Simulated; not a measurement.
# P8W4, r2SCAN: a self-consistent calculation at fixed positions

Program: an electronic-structure code (development build), plane waves with its own PAW datasets. The cell is strained, with displaced atoms. It was generated, and needn't be a real material.

## Input

Lengths are in Å, energies in eV and positions fractional. Keys for the starting density, mixing and convergence are left out.

```yaml
crystal:
  lattice:
    - [-0.004445, 6.498844, -0.012802]
    - [4.377375, -1.627693, -0.006566]
    - [-0.592307, 1.638271, -6.724786]
  atoms:
    - { symbol: P, position: [0.070906, 0.248448, 0.953394] }
    - { symbol: P, position: [0.592988, 0.273708, 0.9779] }
    - { symbol: P, position: [0.472142, 0.745645, 0.960693] }
    - { symbol: P, position: [0.919446, 0.732599, 0.034099] }
    - { symbol: P, position: [0.288, 0.8156, 0.611349] }
    - { symbol: P, position: [0.819755, 0.867839, 0.583695] }
    - { symbol: P, position: [0.175464, 0.239611, 0.354965] }
    - { symbol: P, position: [0.685412, 0.114852, 0.441134] }
    - { symbol: W, position: [0.430283, 0.409519, 0.70704] }
    - { symbol: W, position: [0.951475, 0.385226, 0.703211] }
    - { symbol: W, position: [0.062378, 0.662377, 0.261761] }
    - { symbol: W, position: [0.544839, 0.665286, 0.307923] }
kpoints:
  mp_grid: { grid: [3, 4, 3], shift: [0.0, 0.5, 0.0] }
magnetization:
  spin_polarized: false
scf:
  occupations: { method: fermi_dirac }
  lower_state_search: "off"
hamiltonian:
  pseudopotentials: { kind: paw }
  xc: r2scan
basis:
  ecutwfc: 500
```

## Result

- Free energy: -47660.4860 eV per cell, -3971.7072 eV per atom (its zero depends on the PAW datasets)
- Energy extrapolated to zero smearing: -47660.4018 eV per cell
- Valence electrons: 96
- k-points at the start of the run: 18
- Spin: not polarised

Electrons near each atom are the smooth valence density's integral over a sphere (radii in Å: P 1.39, W 1.40). The spheres may overlap, only waves up to 11 Å⁻¹ are summed, and the values aren't ionic charges.

| Atom | Electrons |
|---|---|
| P 1 | 4.87 |
| P 2 | 4.70 |
| P 3 | 4.99 |
| P 4 | 5.17 |
| P 5 | 4.80 |
| P 6 | 5.00 |
| P 7 | 4.73 |
| P 8 | 5.26 |
| W 9 | 12.69 |
| W 10 | 12.76 |
| W 11 | 12.62 |
| W 12 | 12.71 |

Long-wave Fourier components of the smooth valence density, as its integral over the cell times exp(-iG·r), in electrons:

| h k l | d, Å | Re | Im |
|---|---|---|---|
| 0 0 1 | 6.723 | -9.01 | 1.69 |
| 1 0 0 | 5.971 | 0.91 | -1.22 |
| 1 0 1 | 4.976 | 2.12 | -1.46 |
| 0 1 0 | 4.360 | -21.5 | 5.20 |
| 1 -1 0 | 4.236 | 0.65 | 6.75 |
| 1 0 -1 | 4.084 | 1.92 | 0.85 |
| 1 -1 1 | 4.008 | -3.13 | -4.47 |
| 0 1 -1 | 3.810 | -20.6 | 3.68 |
| 0 1 1 | 3.523 | 21.7 | -4.63 |
| 0 0 2 | 3.361 | -18.2 | -0.54 |
| 1 -1 -1 | 3.271 | 1.35 | -4.41 |
| 1 0 2 | 3.211 | -2.97 | -0.20 |
| 1 1 0 | 3.078 | 0.29 | 0.86 |
| 2 -1 1 | 2.992 | 2.91 | -0.55 |

This state isn't known to be the ground state.
